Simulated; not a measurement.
# N2C5H6, r2SCAN: a self-consistent calculation at fixed positions

Program: an electronic-structure code (development build), plane waves with its own PAW datasets. The system is an isolated atom, molecule or cluster in a periodic box.

## Input

Lengths are in Å, energies in eV and positions fractional. Keys for the starting density, mixing and convergence are left out.

```yaml
crystal:
  lattice:
    - [14.299444, 0.0, 0.0]
    - [0.0, 15.380106, 0.0]
    - [0.0, 0.0, 15.194639]
  atoms:
    - { symbol: "N", position: [0.47611835, 0.494559433, 0.573285287] }
    - { symbol: C, position: [0.448674104, 0.461158717, 0.493558902] }
    - { symbol: C, position: [0.478502443, 0.511070973, 0.411997194] }
    - { symbol: C, position: [0.538588457, 0.56927922, 0.423163762] }
    - { symbol: C, position: [0.579713836, 0.591311091, 0.507206621] }
    - { symbol: C, position: [0.539961934, 0.547032056, 0.583623015] }
    - { symbol: "N", position: [0.378383657, 0.395828163, 0.49110301] }
    - { symbol: H, position: [0.450587203, 0.47855217, 0.356091133] }
    - { symbol: H, position: [0.575067125, 0.604609576, 0.368184794] }
    - { symbol: H, position: [0.621616343, 0.648202929, 0.512194483] }
    - { symbol: H, position: [0.569018952, 0.577027445, 0.643908867] }
    - { symbol: H, position: [0.386131658, 0.351797071, 0.544726669] }
    - { symbol: H, position: [0.392209966, 0.35537639, 0.426903677] }
kpoints:
  mp_grid: { grid: [1, 1, 1], shift: [0.0, 0.0, 0.0] }
magnetization:
  spin_polarized: false
scf:
  occupations: { method: gaussian, width: 0.1038 }
  lower_state_search: "off"
hamiltonian:
  pseudopotentials: { kind: paw }
  xc: r2scan
basis:
  ecutwfc: 500
```

## Result

- Free energy: -2121.5620 eV per cell, -163.1971 eV per atom (its zero depends on the PAW datasets)
- Energy extrapolated to zero smearing: -2121.5620 eV per cell
- Valence electrons: 36
- k-points at the start of the run: 1
- Spin: not polarised

Electrons near each atom are the smooth valence density's integral over a sphere (radii in Å: N 1.02, C 1.06, H 0.66). The spheres may overlap, only waves up to 11 Å⁻¹ are summed, and the values aren't ionic charges.

| Atom | Electrons |
|---|---|
| N 1 | 5.66 |
| C 2 | 4.71 |
| C 3 | 4.84 |
| C 4 | 4.86 |
| C 5 | 4.55 |
| C 6 | 5.03 |
| N 7 | 5.31 |
| H 8 | 0.91 |
| H 9 | 0.84 |
| H 10 | 0.91 |
| H 11 | 0.86 |
| H 12 | 0.87 |
| H 13 | 0.73 |

Long-wave Fourier components of the smooth valence density, as its integral over the cell times exp(-iG·r), in electrons:

| h k l | d, Å | Re | Im |
|---|---|---|---|
| 0 1 0 | 15.380 | -31.6 | 1.32 |
| 0 0 1 | 15.195 | -32.0 | -0.67 |
| 1 0 0 | 14.299 | -31.8 | -2.15 |
| 0 1 1 | 10.809 | 27.9 | -0.27 |
| 0 1 -1 | 10.809 | 28.0 | -1.16 |
| 1 1 0 | 10.473 | 22.4 | -0.09 |
| 1 -1 0 | 10.473 | 34.1 | 3.61 |
| 1 0 1 | 10.413 | 27.5 | 2.84 |
| 1 0 -1 | 10.413 | 28.8 | 1.74 |
| 1 1 1 | 8.623 | -18.9 | -0.77 |
| 1 1 -1 | 8.623 | -19.9 | -0.41 |
| 1 -1 1 | 8.623 | -29.7 | -3.69 |
| 1 -1 -1 | 8.623 | -30.9 | -2.60 |
| 0 2 0 | 7.690 | 20.9 | -2.70 |

This state isn't known to be the ground state.
